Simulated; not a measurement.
# Te4In4Br4, PBE: a self-consistent calculation at fixed positions

Program: an electronic-structure code (development build), plane waves with its own PAW datasets. The cell is strained, with displaced atoms. It was generated, and needn't be a real material.

## Input

Lengths are in Å, energies in eV and positions fractional. Keys for the starting density, mixing and convergence are left out.

```yaml
crystal:
  lattice:
    - [7.206225, -0.034717, -0.019942]
    - [-0.035789, 7.499135, -0.013421]
    - [3.395231, -0.029548, 7.242643]
  atoms:
    - { symbol: Te, position: [0.781197, 0.139303, 0.440999] }
    - { symbol: Te, position: [0.732352, 0.628423, 0.049962] }
    - { symbol: Te, position: [0.198765, 0.879806, 0.513992] }
    - { symbol: Te, position: [0.287711, 0.362392, 0.937994] }
    - { symbol: In, position: [0.854203, 0.304098, 0.105668] }
    - { symbol: In, position: [0.617739, 0.788588, 0.394974] }
    - { symbol: In, position: [0.126829, 0.687864, 0.840761] }
    - { symbol: In, position: [0.382371, 0.158959, 0.617488] }
    - { symbol: Br, position: [0.797624, 0.09526, 0.912061] }
    - { symbol: Br, position: [0.732127, 0.587722, 0.596741] }
    - { symbol: Br, position: [0.225734, 0.893866, 0.084656] }
    - { symbol: Br, position: [0.288639, 0.381715, 0.41725] }
kpoints:
  mp_grid: { grid: [3, 3, 3], shift: [0.5, 0.0, 0.0] }
magnetization:
  spin_polarized: false
scf:
  occupations: { method: fermi_dirac }
  lower_state_search: "off"
hamiltonian:
  pseudopotentials: { kind: paw }
  xc: pbe
basis:
  ecutwfc: 420
```

## Result

- Free energy: -61449.2429 eV per cell, -5120.7702 eV per atom (its zero depends on the PAW datasets)
- Energy extrapolated to zero smearing: -61449.2428 eV per cell
- Valence electrons: 144
- k-points at the start of the run: 14
- Spin: not polarised

Electrons near each atom are the smooth valence density's integral over a sphere (radii in Å: Te 1.40, In 1.40, Br 1.40). The spheres may overlap, only waves up to 11 Å⁻¹ are summed, and the values aren't ionic charges.

| Atom | Electrons |
|---|---|
| Te 1 | 14.15 |
| Te 2 | 14.20 |
| Te 3 | 14.08 |
| Te 4 | 14.07 |
| In 5 | 11.60 |
| In 6 | 11.41 |
| In 7 | 11.41 |
| In 8 | 11.54 |
| Br 9 | 6.18 |
| Br 10 | 6.05 |
| Br 11 | 6.03 |
| Br 12 | 6.08 |

Long-wave Fourier components of the smooth valence density, as its integral over the cell times exp(-iG·r), in electrons:

| h k l | d, Å | Re | Im |
|---|---|---|---|
| 0 1 0 | 7.499 | 1.30 | -1.10 |
| 0 0 1 | 7.252 | -2.86 | 0.88 |
| 1 0 0 | 6.533 | 0.94 | 1.48 |
| 1 0 1 | 6.372 | 40.2 | 4.49 |
| 0 1 -1 | 5.223 | -30.5 | -0.63 |
| 0 1 1 | 5.204 | -30.3 | -4.67 |
| 1 -1 0 | 4.944 | -1.05 | -6.13 |
| 1 1 0 | 4.909 | 1.06 | -2.02 |
| 1 -1 1 | 4.880 | 21.7 | 2.17 |
| 1 1 1 | 4.831 | -26.3 | -3.69 |
| 1 0 -1 | 4.074 | -10.3 | 1.73 |
| 1 0 2 | 3.957 | 4.88 | 3.84 |
| 0 2 0 | 3.749 | -23.7 | -4.02 |
| 0 0 2 | 3.626 | 43.7 | 5.66 |

This state isn't known to be the ground state.
